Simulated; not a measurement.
# Ni4Sb4Se4, a composed functional: a self-consistent calculation at fixed positions

Program: an electronic-structure code (development build), plane waves with its own PAW datasets. The cell is strained, with displaced atoms. It was generated, and needn't be a real material.

## Input

Lengths are in Å, energies in eV and positions fractional. Keys for the starting density, mixing and convergence are left out.

```yaml
crystal:
  lattice:
    - [6.187362, -0.251759, 0.190518]
    - [-0.251759, 6.162408, -0.104838]
    - [0.190518, -0.104838, 5.816472]
  atoms:
    - { symbol: Ni, position: [0.987419, 0.984572, 0.987436] }
    - { symbol: Ni, position: [0.512968, 0.01017, 0.491332] }
    - { symbol: Ni, position: [0.487733, 0.507735, 0.013034] }
    - { symbol: Ni, position: [0.00442, 0.484584, 0.510656] }
    - { symbol: Sb, position: [0.634229, 0.630937, 0.632697] }
    - { symbol: Sb, position: [0.876451, 0.379351, 0.130407] }
    - { symbol: Sb, position: [0.130462, 0.873351, 0.376632] }
    - { symbol: Sb, position: [0.363003, 0.126081, 0.871611] }
    - { symbol: Se, position: [0.381266, 0.375149, 0.379832] }
    - { symbol: Se, position: [0.119857, 0.621476, 0.880938] }
    - { symbol: Se, position: [0.886618, 0.112034, 0.620197] }
    - { symbol: Se, position: [0.624653, 0.884149, 0.118178] }
kpoints:
  mp_grid: { grid: [3, 3, 3], shift: [0.0, 0.0, 0.0] }
magnetization:
  spin_polarized: false
scf:
  occupations: { method: fermi_dirac, width: 0.0167 }
  lower_state_search: "off"
hamiltonian:
  pseudopotentials: { kind: paw }
  xc: { exchange: r2scan, correlation: pbe }
basis:
  ecutwfc: 500
```

## Result

- Free energy: -71287.0698 eV per cell, -5940.5891 eV per atom (its zero depends on the PAW datasets)
- Energy extrapolated to zero smearing: -71287.0677 eV per cell
- Valence electrons: 196
- k-points at the start of the run: 14
- Spin: not polarised

Electrons near each atom are the smooth valence density's integral over a sphere (radii in Å: Ni 1.38, Sb 1.40, Se 1.40). The spheres may overlap, only waves up to 11 Å⁻¹ are summed, and the values aren't ionic charges.

| Atom | Electrons |
|---|---|
| Ni 1 | 17.90 |
| Ni 2 | 17.87 |
| Ni 3 | 17.89 |
| Ni 4 | 17.91 |
| Sb 5 | 13.14 |
| Sb 6 | 13.17 |
| Sb 7 | 13.15 |
| Sb 8 | 13.14 |
| Se 9 | 15.20 |
| Se 10 | 15.26 |
| Se 11 | 15.26 |
| Se 12 | 15.22 |

Long-wave Fourier components of the smooth valence density, as its integral over the cell times exp(-iG·r), in electrons:

| h k l | d, Å | Re | Im |
|---|---|---|---|
| 1 0 0 | 6.163 | 1.66 | 0.35 |
| 0 1 0 | 6.145 | 1.04 | 0.40 |
| 0 0 1 | 5.806 | 0.00 | 0.61 |
| 1 -1 0 | 4.536 | 1.64 | 6.22 |
| 1 0 1 | 4.362 | 0.10 | 7.72 |
| 0 1 -1 | 4.287 | 0.23 | 7.23 |
| 1 1 0 | 4.188 | -1.62 | 7.76 |
| 0 1 1 | 4.156 | -2.06 | 9.72 |
| 1 0 -1 | 4.102 | -0.34 | -8.92 |
| 1 -1 1 | 3.699 | 26.4 | 1.07 |
| 1 -1 -1 | 3.462 | 26.2 | -0.55 |
| 1 1 1 | 3.430 | 26.8 | 2.58 |
| 1 1 -1 | 3.364 | 25.1 | 1.13 |
| 2 0 0 | 3.082 | 55.2 | 1.15 |

This state isn't known to be the ground state.
